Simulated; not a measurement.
# Lu8Si8Al4, PBE: a self-consistent calculation at fixed positions

Program: an electronic-structure code (development build), plane waves with its own PAW datasets. The cell is a slab in vacuum. It was generated, and needn't be a real material.

## Input

Lengths are in Å, energies in eV and positions fractional. Keys for the starting density, mixing and convergence are left out.

```yaml
crystal:
  lattice:
    - [5.45879, 0.0, 0.0]
    - [1.116346, 5.338615, 0.0]
    - [0.0, 0.0, 21.174149]
  atoms:
    - { symbol: Lu, position: [0.003782, 0.433379, 0.13198] }
    - { symbol: Lu, position: [0.347741, 0.098832, 0.283764] }
    - { symbol: Lu, position: [0.685162, 0.774573, 0.439969] }
    - { symbol: Lu, position: [0.02154, 0.452025, 0.592742] }
    - { symbol: Lu, position: [0.585949, 0.00872, 0.128961] }
    - { symbol: Lu, position: [0.922638, 0.686966, 0.28738] }
    - { symbol: Lu, position: [0.25308, 0.34896, 0.441606] }
    - { symbol: Lu, position: [0.590091, 0.035032, 0.597171] }
    - { symbol: Si, position: [0.769315, 0.237738, 0.023837] }
    - { symbol: Si, position: [0.115288, 0.919868, 0.17732] }
    - { symbol: Si, position: [0.44314, 0.587926, 0.331672] }
    - { symbol: Si, position: [0.768713, 0.269368, 0.484154] }
    - { symbol: Si, position: [0.474834, 0.513795, 0.089782] }
    - { symbol: Si, position: [0.813953, 0.21188, 0.239132] }
    - { symbol: Si, position: [0.15376, 0.874895, 0.395769] }
    - { symbol: Si, position: [0.507814, 0.527559, 0.551501] }
    - { symbol: Al, position: [0.120996, 0.882852, 0.054624] }
    - { symbol: Al, position: [0.466676, 0.567577, 0.207975] }
    - { symbol: Al, position: [0.808695, 0.23884, 0.365623] }
    - { symbol: Al, position: [0.139993, 0.896752, 0.517619] }
kpoints:
  mp_grid: { grid: [4, 4, 1], shift: [0.5, 0.0, 0.0] }
magnetization:
  spin_polarized: false
scf:
  occupations: { method: fermi_dirac }
  lower_state_search: "off"
hamiltonian:
  pseudopotentials: { kind: paw }
  xc: pbe
basis:
  ecutwfc: 420
```

## Result

- Free energy: -125102.6323 eV per cell, -6255.1316 eV per atom (its zero depends on the PAW datasets)
- Energy extrapolated to zero smearing: -125102.4350 eV per cell
- Valence electrons: 244
- k-points at the start of the run: 8
- Spin: not polarised

Electrons near each atom are the smooth valence density's integral over a sphere (radii in Å: Lu 1.40, Si 1.40, Al 1.40). The spheres may overlap, only waves up to 11 Å⁻¹ are summed, and the values aren't ionic charges.

| Atom | Electrons |
|---|---|
| Lu 1 | 22.95 |
| Lu 2 | 22.94 |
| Lu 3 | 22.95 |
| Lu 4 | 22.81 |
| Lu 5 | 22.94 |
| Lu 6 | 22.94 |
| Lu 7 | 22.95 |
| Lu 8 | 22.78 |
| Si 9 | 3.15 |
| Si 10 | 3.56 |
| Si 11 | 3.53 |
| Si 12 | 3.62 |
| Si 13 | 3.42 |
| Si 14 | 3.53 |
| Si 15 | 3.57 |
| Si 16 | 3.52 |
| Al 17 | 1.99 |
| Al 18 | 2.27 |
| Al 19 | 2.23 |
| Al 20 | 2.10 |

Long-wave Fourier components of the smooth valence density, as its integral over the cell times exp(-iG·r), in electrons:

| h k l | d, Å | Re | Im |
|---|---|---|---|
| 0 0 1 | 21.174 | -69.0 | -95.4 |
| 0 0 2 | 10.587 | 13.4 | -42.7 |
| 0 0 3 | 7.058 | -20.1 | 7.82 |
| 1 0 0 | 5.343 | 2.59 | 11.3 |
| 0 1 0 | 5.339 | 0.59 | -11.4 |
| 0 0 4 | 5.293 | -40.4 | -18.7 |
| 1 0 1 | 5.181 | 0.40 | -0.94 |
| 1 0 -1 | 5.181 | 11.3 | 8.04 |
| 0 1 1 | 5.177 | 16.6 | -9.94 |
| 0 1 -1 | 5.177 | 1.71 | 2.56 |
| 1 0 2 | 4.770 | 10.2 | 3.02 |
| 1 0 -2 | 4.770 | -31.4 | 15.3 |
| 0 1 2 | 4.767 | -40.9 | -12.4 |
| 0 1 -2 | 4.767 | 9.88 | -4.74 |

This state isn't known to be the ground state.
